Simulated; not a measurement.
# GeCs2C5P, PBE: a self-consistent calculation at fixed positions

Program: an electronic-structure code (development build), plane waves with its own PAW datasets. The cell is a crystal's, with a point defect. It was generated, and needn't be a real material.

## Input

Lengths are in Å, energies in eV and positions fractional. Keys for the starting density, mixing and convergence are left out.

```yaml
crystal:
  lattice:
    - [0.021696, 4.349206, 4.299166]
    - [4.52972, -0.08973, 4.410592]
    - [4.459261, 4.390174, -0.019271]
  atoms:
    - { symbol: Ge, position: [0.006477, 0.995115, 0.001504] }
    - { symbol: Cs, position: [0.248776, 0.256243, 0.231984] }
    - { symbol: Cs, position: [0.740173, 0.758734, 0.748547] }
    - { symbol: C, position: [0.796846, 0.208047, 0.201956] }
    - { symbol: C, position: [0.202791, 0.808376, 0.186758] }
    - { symbol: C, position: [0.198919, 0.802518, 0.803562] }
    - { symbol: P, position: [0.796404, 0.194691, 0.800889] }
    - { symbol: C, position: [0.205626, 0.201659, 0.786087] }
    - { symbol: C, position: [0.807941, 0.809563, 0.179412] }
kpoints:
  mp_grid: { grid: [4, 4, 4], shift: [0.0, 0.5, 0.5] }
magnetization:
  spin_polarized: false
scf:
  occupations: { method: cold, width: 0.0353 }
  lower_state_search: "off"
hamiltonian:
  pseudopotentials: { kind: paw }
  xc: pbe
basis:
  ecutwfc: 420
```

## Result

- Free energy: -17614.8332 eV per cell, -1957.2037 eV per atom (its zero depends on the PAW datasets)
- Energy extrapolated to zero smearing: -17614.8328 eV per cell
- Valence electrons: 57
- k-points at the start of the run: 32
- Spin: not polarised

Electrons near each atom are the smooth valence density's integral over a sphere (radii in Å: Ge 1.40, Cs 1.40, C 1.06, P 1.39). The spheres may overlap, only waves up to 11 Å⁻¹ are summed, and the values aren't ionic charges.

| Atom | Electrons |
|---|---|
| Ge 1 | 16.42 |
| Cs 2 | 6.73 |
| Cs 3 | 6.72 |
| C 4 | 3.36 |
| C 5 | 3.56 |
| C 6 | 3.50 |
| P 7 | 5.06 |
| C 8 | 3.46 |
| C 9 | 3.61 |

Long-wave Fourier components of the smooth valence density, as its integral over the cell times exp(-iG·r), in electrons:

| h k l | d, Å | Re | Im |
|---|---|---|---|
| 0 1 0 | 5.209 | 18.6 | 0.07 |
| 0 0 1 | 5.101 | 19.1 | 0.34 |
| 1 1 1 | 5.069 | 17.5 | -0.06 |
| 1 0 0 | 5.035 | 17.5 | -0.43 |
| 0 1 1 | 4.483 | 8.26 | 1.00 |
| 1 0 1 | 4.413 | 8.45 | -1.33 |
| 1 1 0 | 4.362 | 8.45 | 0.23 |
| 1 -1 0 | 3.161 | 13.9 | -0.63 |
| 1 2 1 | 3.159 | 13.0 | 0.50 |
| 0 1 -1 | 3.149 | 14.2 | 0.54 |
| 1 1 2 | 3.128 | 13.8 | 0.86 |
| 1 0 -1 | 3.095 | 12.8 | -0.20 |
| 2 1 1 | 3.058 | 13.3 | -0.46 |
| 0 2 1 | 2.724 | 8.14 | 1.46 |

This state isn't known to be the ground state.
